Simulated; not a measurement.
# Bi2O6Re2, PBE +U: a self-consistent calculation at fixed positions

Program: an electronic-structure code (development build), plane waves with its own PAW datasets. The cell is a known structure type with other elements put in, then strained and with its atoms displaced. It was generated, and needn't be a real material.

## Input

Lengths are in Å, energies in eV and positions fractional. Keys for the starting density, mixing and convergence are left out.

```yaml
crystal:
  lattice:
    - [2.627152, 4.541651, -0.039707]
    - [-2.636056, 4.546792, -0.095659]
    - [0.049438, -3.094389, 4.264889]
  atoms:
    - { symbol: Bi, position: [0.019896, 0.007027, 0.000814] }
    - { symbol: Bi, position: [0.501681, 0.480113, 0.513608] }
    - { symbol: O, position: [0.475812, 0.43641, 0.883588] }
    - { symbol: O, position: [0.954088, 0.484788, 0.873604] }
    - { symbol: O, position: [0.436714, 0.949138, 0.865279] }
    - { symbol: O, position: [0.47566, 0.918063, 0.387707] }
    - { symbol: O, position: [0.947808, 0.982466, 0.370057] }
    - { symbol: O, position: [0.967821, 0.451499, 0.379659] }
    - { symbol: Re, position: [0.215345, 0.227187, 0.649887] }
    - { symbol: Re, position: [0.745117, 0.7089, 0.172162] }
kpoints:
  mp_grid: { grid: [4, 4, 4], shift: [0.5, 0.0, 0.0] }
magnetization:
  spin_polarized: true
scf:
  occupations: { method: fermi_dirac }
hamiltonian:
  pseudopotentials: { kind: paw }
  xc: pbe
  hubbard:
    projectors: all-electron-ortho-atomic
    sites: [{ species: Re, l: d, u_eff: 3.74 }]
    double_counting: amf
basis:
  ecutwfc: 420
```

## Result

- Free energy: -49918.7044 eV per cell, -4991.8704 eV per atom (its zero depends on the PAW datasets)
- Energy extrapolated to zero smearing: -49918.6460 eV per cell
- Valence electrons: 96
- k-points at the start of the run: 32
- Spin: collinear
- Total spin moment of the cell: about -0.1 μB

Electrons near each atom are the smooth valence density's integral over a sphere (radii in Å: Bi 1.40, O 0.95, Re 1.40). The spheres may overlap, only waves up to 11 Å⁻¹ are summed, and the values aren't ionic charges. The spin moments are the program's own, from other spheres that don't overlap.

| Atom | Electrons | Spin moment, μB |
|---|---|---|
| Bi 1 | 13.02 | 0.00 |
| Bi 2 | 13.07 | 0.00 |
| O 3 | 6.10 | 0.00 |
| O 4 | 6.06 | -0.01 |
| O 5 | 5.92 | 0.01 |
| O 6 | 6.00 | 0.01 |
| O 7 | 6.09 | -0.02 |
| O 8 | 6.13 | -0.02 |
| Re 9 | 16.24 | -0.02 |
| Re 10 | 15.97 | -0.01 |

Long-wave Fourier components of the smooth valence density, as its integral over the cell times exp(-iG·r), in electrons:

| h k l | d, Å | Re | Im |
|---|---|---|---|
| 1 1 -1 | 4.317 | 1.36 | -1.76 |
| 1 0 0 | 4.287 | 1.85 | -0.37 |
| 0 1 0 | 4.241 | -1.42 | -1.32 |
| 0 0 1 | 4.218 | -1.60 | 0.37 |
| 0 1 -1 | 3.758 | -8.00 | 12.9 |
| 1 0 -1 | 3.688 | -7.62 | 12.6 |
| 1 1 0 | 3.638 | -7.86 | -12.5 |
| 1 1 -2 | 2.634 | 18.1 | -2.98 |
| 1 -1 0 | 2.631 | 19.6 | -1.90 |
| 1 2 -1 | 2.627 | 18.8 | 0.10 |
| 2 1 -1 | 2.623 | 19.0 | -0.98 |
| 1 0 1 | 2.602 | 20.6 | 0.02 |
| 0 1 1 | 2.558 | 18.4 | 2.97 |
| 1 2 -2 | 2.268 | -4.61 | -6.05 |

This state isn't known to be the ground state.
